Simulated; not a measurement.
# Ge4F8, PBE: a self-consistent calculation at fixed positions

Program: an electronic-structure code (development build), plane waves with its own PAW datasets. The cell matches entry 1528938 of the Crystallography Open Database, at 0.974 times its volume per atom.

## Input

Lengths are in Å, energies in eV and positions fractional. Keys for the starting density, mixing and convergence are left out.

```yaml
crystal:
  lattice:
    - [4.640224, 0.0, 0.0]
    - [0.0, 5.111977, 0.0]
    - [0.0, 0.0, 8.237835]
  atoms:
    - { symbol: Ge, position: [0.234, 0.0083, 0.1311] }
    - { symbol: Ge, position: [0.266, 0.9917, 0.6311] }
    - { symbol: Ge, position: [0.734, 0.4917, 0.8689] }
    - { symbol: Ge, position: [0.766, 0.5083, 0.3689] }
    - { symbol: F, position: [0.971, 0.083, 0.982] }
    - { symbol: F, position: [0.529, 0.917, 0.482] }
    - { symbol: F, position: [0.471, 0.417, 0.018] }
    - { symbol: F, position: [0.029, 0.583, 0.518] }
    - { symbol: F, position: [0.067, 0.246, 0.279] }
    - { symbol: F, position: [0.433, 0.754, 0.779] }
    - { symbol: F, position: [0.567, 0.254, 0.721] }
    - { symbol: F, position: [0.933, 0.746, 0.221] }
kpoints:
  mp_grid: { grid: [4, 4, 3], shift: [0.0, 0.0, 0.0] }
magnetization:
  spin_polarized: false
scf:
  occupations: { method: fermi_dirac }
  lower_state_search: "off"
hamiltonian:
  pseudopotentials: { kind: paw }
  xc: pbe
basis:
  ecutwfc: 420
```

## Result

- Free energy: -23649.3321 eV per cell, -1970.7777 eV per atom (its zero depends on the PAW datasets)
- Energy extrapolated to zero smearing: -23649.3321 eV per cell
- Valence electrons: 112
- k-points at the start of the run: 18
- Spin: not polarised

Electrons near each atom are the smooth valence density's integral over a sphere (radii in Å: Ge 1.40, F 0.96). The spheres may overlap, only waves up to 11 Å⁻¹ are summed, and the values aren't ionic charges.

| Atom | Electrons |
|---|---|
| Ge 1 | 13.29 |
| Ge 2 | 13.29 |
| Ge 3 | 13.29 |
| Ge 4 | 13.29 |
| F 5 | 6.75 |
| F 6 | 6.75 |
| F 7 | 6.75 |
| F 8 | 6.75 |
| F 9 | 6.74 |
| F 10 | 6.74 |
| F 11 | 6.74 |
| F 12 | 6.74 |

Long-wave Fourier components of the smooth valence density, as its integral over the cell times exp(-iG·r), in electrons:

| h k l | d, Å | Re | Im |
|---|---|---|---|
| 0 1 1 | 4.344 | 0.00 | -9.33 |
| 0 1 -1 | 4.344 | 0.00 | -9.33 |
| 0 0 2 | 4.119 | -2.36 | 0.00 |
| 1 0 1 | 4.043 | 0.00 | -22.1 |
| 1 0 -1 | 4.043 | 0.00 | 22.1 |
| 1 1 0 | 3.436 | 0.00 | -37.0 |
| 1 -1 0 | 3.436 | 0.00 | -37.0 |
| 0 1 2 | 3.207 | 0.00 | -34.8 |
| 0 1 -2 | 3.207 | 0.00 | 34.8 |
| 1 1 1 | 3.171 | 21.3 | 10.6 |
| 1 1 -1 | 3.171 | 21.3 | -10.6 |
| 1 -1 1 | 3.171 | 21.3 | -10.6 |
| 1 -1 -1 | 3.171 | 21.3 | 10.6 |
| 1 0 2 | 3.080 | -36.0 | 0.00 |

This state isn't known to be the ground state.
